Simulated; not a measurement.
# Ga2Mo6, a composed functional: a self-consistent calculation at fixed positions

Program: an electronic-structure code (development build), plane waves with its own PAW datasets. The cell matches entry 4003992 of the Crystallography Open Database, at 0.985 times its volume per atom.

## Input

Lengths are in Å, energies in eV and positions fractional. Keys for the starting density, mixing and convergence are left out.

```yaml
crystal:
  lattice:
    - [4.91255973, 0.0, 0.0]
    - [0.0, 4.91255973, 0.0]
    - [0.0, 0.0, 4.91255973]
  atoms:
    - { symbol: Ga, position: [0.0, 0.0, 0.0] }
    - { symbol: Ga, position: [0.5, 0.5, 0.5] }
    - { symbol: Mo, position: [0.25, 0.0, 0.5] }
    - { symbol: Mo, position: [0.5, 0.75, 0.0] }
    - { symbol: Mo, position: [0.75, 0.0, 0.5] }
    - { symbol: Mo, position: [0.5, 0.25, 0.0] }
    - { symbol: Mo, position: [0.0, 0.5, 0.75] }
    - { symbol: Mo, position: [0.0, 0.5, 0.25] }
kpoints:
  mp_grid: { grid: [4, 4, 4], shift: [0.5, 0.5, 0.5] }
magnetization:
  spin_polarized: false
scf:
  occupations: { method: fermi_dirac, width: 0.0599 }
  lower_state_search: "off"
hamiltonian:
  pseudopotentials: { kind: paw }
  xc: { exchange: { rpbe: 0.74, rpw86: 0.26 }, correlation: pbesol }
basis:
  ecutwfc: 420
```

## Result

- Free energy: -37480.1866 eV per cell, -4685.0233 eV per atom (its zero depends on the PAW datasets)
- Energy extrapolated to zero smearing: -37480.1791 eV per cell
- Valence electrons: 110
- k-points at the start of the run: 4
- Spin: not polarised

Electrons near each atom are the smooth valence density's integral over a sphere (radii in Å: Ga 1.40, Mo 1.40). The spheres may overlap, only waves up to 11 Å⁻¹ are summed, and the values aren't ionic charges.

| Atom | Electrons |
|---|---|
| Ga 1 | 12.55 |
| Ga 2 | 12.55 |
| Mo 3 | 13.00 |
| Mo 4 | 13.00 |
| Mo 5 | 13.00 |
| Mo 6 | 13.00 |
| Mo 7 | 13.00 |
| Mo 8 | 13.00 |

Long-wave Fourier components of the smooth valence density, as its integral over the cell times exp(-iG·r), in electrons:

| h k l | d, Å | Re | Im |
|---|---|---|---|
| 0 1 1 | 3.474 | 1.85 | 0.00 |
| 0 1 -1 | 3.474 | 1.85 | 0.00 |
| 1 0 1 | 3.474 | 1.85 | 0.00 |
| 1 0 -1 | 3.474 | 1.85 | 0.00 |
| 1 1 0 | 3.474 | 1.85 | 0.00 |
| 1 -1 0 | 3.474 | 1.85 | 0.00 |
| 0 0 2 | 2.456 | 28.2 | 0.00 |
| 0 2 0 | 2.456 | 28.2 | 0.00 |
| 2 0 0 | 2.456 | 28.2 | 0.00 |
| 0 1 2 | 2.197 | 20.3 | 0.00 |
| 0 1 -2 | 2.197 | 20.3 | 0.00 |
| 0 2 1 | 2.197 | -20.3 | 0.00 |
| 0 2 -1 | 2.197 | -20.3 | 0.00 |
| 1 0 2 | 2.197 | -20.3 | 0.00 |

This state isn't known to be the ground state.
